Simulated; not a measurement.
# SBeO4, PBE: a self-consistent calculation at fixed positions

Program: an electronic-structure code (development build), plane waves with its own PAW datasets. The cell matches entry 1528540 of the Crystallography Open Database, at 1.024 times its volume per atom.

## Input

Lengths are in Å, energies in eV and positions fractional. Keys for the starting density, mixing and convergence are left out.

```yaml
crystal:
  lattice:
    - [0.0, 4.525518, 0.0]
    - [4.525518, 0.0, 0.0]
    - [2.262759, 2.262759, -3.477291]
  atoms:
    - { symbol: S, position: [0.0, 0.0, 0.0] }
    - { symbol: Be, position: [0.75, 0.25, 0.5] }
    - { symbol: O, position: [0.364, 0.002, 0.74] }
    - { symbol: O, position: [0.998, 0.104, 0.26] }
    - { symbol: O, position: [0.896, 0.258, 0.74] }
    - { symbol: O, position: [0.742, 0.636, 0.26] }
kpoints:
  mp_grid: { grid: [5, 5, 5], shift: [0.0, 0.0, 0.5] }
magnetization:
  spin_polarized: false
scf:
  occupations: { method: fermi_dirac }
  lower_state_search: "off"
hamiltonian:
  pseudopotentials: { kind: paw }
  xc: pbe
total_charge: -2
basis:
  ecutwfc: 420
```

## Result

- Free energy: -3245.9606 eV per cell, -540.9934 eV per atom (its zero depends on the PAW datasets)
- Energy extrapolated to zero smearing: -3245.8950 eV per cell
- Valence electrons: 34
- k-points at the start of the run: 21
- Spin: not polarised

Electrons near each atom are the smooth valence density's integral over a sphere (radii in Å: S 1.32, Be 1.31, O 0.95). The spheres may overlap, only waves up to 11 Å⁻¹ are summed, and the values aren't ionic charges.

| Atom | Electrons |
|---|---|
| S 1 | 9.98 |
| Be 2 | 5.45 |
| O 3 | 6.08 |
| O 4 | 6.08 |
| O 5 | 6.08 |
| O 6 | 6.08 |

Long-wave Fourier components of the smooth valence density, as its integral over the cell times exp(-iG·r), in electrons:

| h k l | d, Å | Re | Im |
|---|---|---|---|
| 0 1 0 | 3.793 | 8.63 | -5.15 |
| 0 1 1 | 3.793 | 8.63 | 5.15 |
| 1 0 0 | 3.793 | 8.63 | 5.15 |
| 1 0 1 | 3.793 | 8.63 | -5.15 |
| 0 0 1 | 3.477 | 0.98 | 0.00 |
| 1 1 1 | 3.200 | 3.30 | 0.00 |
| 1 -1 0 | 3.200 | 3.30 | 0.00 |
| 1 1 0 | 2.355 | 1.61 | -10.6 |
| 1 1 2 | 2.355 | 1.61 | 10.6 |
| 1 -1 1 | 2.355 | 1.61 | -10.6 |
| 1 -1 -1 | 2.355 | 1.61 | 10.6 |
| 0 2 1 | 2.263 | -5.77 | 0.00 |
| 2 0 1 | 2.263 | -5.77 | 0.00 |
| 0 1 2 | 2.063 | -3.02 | 2.31 |

This state isn't known to be the ground state.
